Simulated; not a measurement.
# Bi2Cd2I2Se4Ga6Ca6N6, LDA: a self-consistent calculation at fixed positions

Program: an electronic-structure code (development build), plane waves with its own PAW datasets. The cell is a stack of two films. It was generated, and needn't be a real material.

## Input

Lengths are in Å, energies in eV and positions fractional. Keys for the starting density, mixing and convergence are left out.

```yaml
crystal:
  lattice:
    - [7.126345, 0.112298, -0.018456]
    - [-0.65405, -3.649624, -0.08048]
    - [-0.054262, 0.467885, 21.3929]
  atoms:
    - { symbol: Bi, position: [0.808434, 0.19151, 0.067747] }
    - { symbol: Bi, position: [0.673944, 0.607251, 0.252587] }
    - { symbol: Cd, position: [0.246494, 0.899401, 0.163294] }
    - { symbol: Cd, position: [0.275763, 0.914401, 0.400924] }
    - { symbol: I, position: [0.99004, 0.271576, 0.36307] }
    - { symbol: I, position: [0.559311, 0.55209, 0.439133] }
    - { symbol: Se, position: [0.093502, 0.810934, 0.046811] }
    - { symbol: Se, position: [0.420181, 0.981135, 0.280806] }
    - { symbol: Se, position: [0.968533, 0.26297, 0.192191] }
    - { symbol: Se, position: [0.542977, 0.518399, 0.135433] }
    - { symbol: Ga, position: [0.625727, 0.877499, 0.544015] }
    - { symbol: Ga, position: [0.623726, 0.866804, 0.69858] }
    - { symbol: Ga, position: [0.632744, 0.852683, 0.862122] }
    - { symbol: Ga, position: [0.448622, 0.378187, 0.623652] }
    - { symbol: Ga, position: [0.469091, 0.392511, 0.78473] }
    - { symbol: Ga, position: [0.475001, 0.368954, 0.943929] }
    - { symbol: Ca, position: [0.199537, 0.861468, 0.54375] }
    - { symbol: Ca, position: [0.1878, 0.834367, 0.70174] }
    - { symbol: Ca, position: [0.176907, 0.859986, 0.859913] }
    - { symbol: Ca, position: [0.896545, 0.343415, 0.620513] }
    - { symbol: Ca, position: [0.889468, 0.349799, 0.782281] }
    - { symbol: Ca, position: [0.882092, 0.328496, 0.938332] }
    - { symbol: "N", position: [0.86881, 0.838422, 0.540731] }
    - { symbol: "N", position: [0.857306, 0.829828, 0.70152] }
    - { symbol: "N", position: [0.881989, 0.851842, 0.861426] }
    - { symbol: "N", position: [0.214982, 0.35735, 0.621401] }
    - { symbol: "N", position: [0.216407, 0.36214, 0.780865] }
    - { symbol: "N", position: [0.212569, 0.353954, 0.93988] }
kpoints:
  mp_grid: { grid: [3, 5, 1], shift: [0.5, 0.5, 0.5] }
magnetization:
  spin_polarized: false
scf:
  occupations: { method: fermi_dirac }
  lower_state_search: "off"
hamiltonian:
  pseudopotentials: { kind: paw }
  xc: lda
basis:
  ecutwfc: 420
```

## Result

- Free energy: -111782.8841 eV per cell, -3992.2459 eV per atom (its zero depends on the PAW datasets)
- Energy extrapolated to zero smearing: -111782.8010 eV per cell
- Valence electrons: 336
- k-points at the start of the run: 8
- Spin: not polarised

Electrons near each atom are the smooth valence density's integral over a sphere (radii in Å: Bi 1.40, Cd 1.40, I 1.40, Se 1.40, Ga 1.40, Ca 1.40, N 1.02). The spheres may overlap, only waves up to 11 Å⁻¹ are summed, and the values aren't ionic charges.

| Atom | Electrons |
|---|---|
| Bi 1 | 12.85 |
| Bi 2 | 12.85 |
| Cd 3 | 18.72 |
| Cd 4 | 18.83 |
| I 5 | 15.12 |
| I 6 | 15.15 |
| Se 7 | 14.97 |
| Se 8 | 15.14 |
| Se 9 | 15.00 |
| Se 10 | 15.05 |
| Ga 11 | 12.68 |
| Ga 12 | 12.84 |
| Ga 13 | 12.67 |
| Ga 14 | 12.98 |
| Ga 15 | 12.60 |
| Ga 16 | 12.24 |
| Ca 17 | 8.61 |
| Ca 18 | 8.70 |
| Ca 19 | 8.84 |
| Ca 20 | 8.74 |
| Ca 21 | 8.72 |
| Ca 22 | 8.73 |
| N 23 | 4.78 |
| N 24 | 4.94 |
| N 25 | 4.96 |
| N 26 | 5.03 |
| N 27 | 4.87 |
| N 28 | 4.67 |

Long-wave Fourier components of the smooth valence density, as its integral over the cell times exp(-iG·r), in electrons:

| h k l | d, Å | Re | Im |
|---|---|---|---|
| 0 0 1 | 21.377 | 3.33 | -3.90 |
| 0 0 2 | 10.688 | -20.5 | -11.1 |
| 0 0 3 | 7.125 | -15.3 | -3.20 |
| 1 0 0 | 6.994 | -20.1 | -7.82 |
| 1 0 -1 | 6.674 | 34.6 | 11.8 |
| 1 0 1 | 6.622 | 4.97 | 0.75 |
| 1 0 -2 | 5.888 | 1.69 | 7.75 |
| 1 0 2 | 5.817 | 14.6 | -6.70 |
| 0 0 4 | 5.344 | -32.4 | 14.8 |
| 1 0 -3 | 5.025 | 26.7 | 7.15 |
| 1 0 3 | 4.959 | 0.75 | -16.1 |
| 0 0 5 | 4.275 | 18.9 | 8.20 |
| 1 0 -4 | 4.274 | -21.5 | 33.4 |
| 1 0 4 | 4.220 | 7.37 | 5.25 |

This state isn't known to be the ground state.
